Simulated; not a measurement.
# Tl4O6C2, a composed functional: a self-consistent calculation at fixed positions

Program: an electronic-structure code (development build), plane waves with its own PAW datasets. The cell is strained, with displaced atoms. It was generated, and needn't be a real material.

## Input

Lengths are in Å, energies in eV and positions fractional. Keys for the starting density, mixing and convergence are left out.

```yaml
crystal:
  lattice:
    - [-0.076113, 5.221342, -0.029246]
    - [5.921295, -2.699495, -0.100548]
    - [-2.062172, 2.677629, -6.195573]
  atoms:
    - { symbol: Tl, position: [0.059476, 0.821346, 0.698999] }
    - { symbol: Tl, position: [0.928122, 0.181117, 0.322043] }
    - { symbol: Tl, position: [0.372956, 0.471398, 0.736488] }
    - { symbol: Tl, position: [0.631678, 0.534424, 0.25907] }
    - { symbol: O, position: [0.400424, 0.196904, 0.988908] }
    - { symbol: O, position: [0.171041, 0.790829, 0.995449] }
    - { symbol: O, position: [0.624012, 0.800482, 0.996089] }
    - { symbol: O, position: [0.81709, 0.193488, 0.984721] }
    - { symbol: O, position: [0.643896, 0.008015, 0.683465] }
    - { symbol: O, position: [0.340186, 0.004114, 0.319388] }
    - { symbol: C, position: [0.63112, 0.136758, 0.896427] }
    - { symbol: C, position: [0.385934, 0.865439, 0.099756] }
kpoints:
  mp_grid: { grid: [4, 3, 3], shift: [0.5, 0.0, 0.5] }
magnetization:
  spin_polarized: false
scf:
  occupations: { method: fermi_dirac }
  lower_state_search: "off"
hamiltonian:
  pseudopotentials: { kind: paw }
  xc: { exchange: { slater: 0.13, rpbe: 0.87 }, correlation: pbe }
basis:
  ecutwfc: 420
```

## Result

- Free energy: -49518.1487 eV per cell, -4126.5124 eV per atom (its zero depends on the PAW datasets)
- Energy extrapolated to zero smearing: -49518.1487 eV per cell
- Valence electrons: 96
- k-points at the start of the run: 18
- Spin: not polarised

Electrons near each atom are the smooth valence density's integral over a sphere (radii in Å: Tl 1.40, O 0.95, C 1.06). The spheres may overlap, only waves up to 11 Å⁻¹ are summed, and the values aren't ionic charges.

| Atom | Electrons |
|---|---|
| Tl 1 | 11.19 |
| Tl 2 | 11.15 |
| Tl 3 | 11.22 |
| Tl 4 | 11.20 |
| O 5 | 5.98 |
| O 6 | 5.80 |
| O 7 | 5.90 |
| O 8 | 6.08 |
| O 9 | 5.79 |
| O 10 | 5.70 |
| C 11 | 6.15 |
| C 12 | 5.08 |

Long-wave Fourier components of the smooth valence density, as the integral over the cell of the density times exp(-iG·r), in electrons:

| h k l | d, Å | Re | Im |
|---|---|---|---|
| 0 0 1 | 6.219 | 13.3 | 1.89 |
| 0 1 0 | 5.626 | 10.7 | 0.02 |
| 0 1 -1 | 4.954 | 13.0 | 0.74 |
| 1 -1 1 | 4.679 | -8.02 | -1.43 |
| 1 0 0 | 4.559 | -9.34 | 1.58 |
| 1 -1 0 | 4.273 | 0.26 | -0.49 |
| 1 0 1 | 4.236 | 0.43 | 0.58 |
| 0 1 1 | 3.672 | -4.69 | 1.91 |
| 1 -1 2 | 3.365 | -17.1 | 0.44 |
| 1 0 -1 | 3.293 | -15.3 | 0.55 |
| 1 -2 1 | 3.181 | 14.7 | -0.86 |
| 0 1 -2 | 3.137 | -2.64 | -2.54 |
| 0 0 2 | 3.110 | -10.9 | 2.99 |
| 1 1 0 | 3.091 | 14.5 | 1.41 |

This state isn't known to be the ground state.
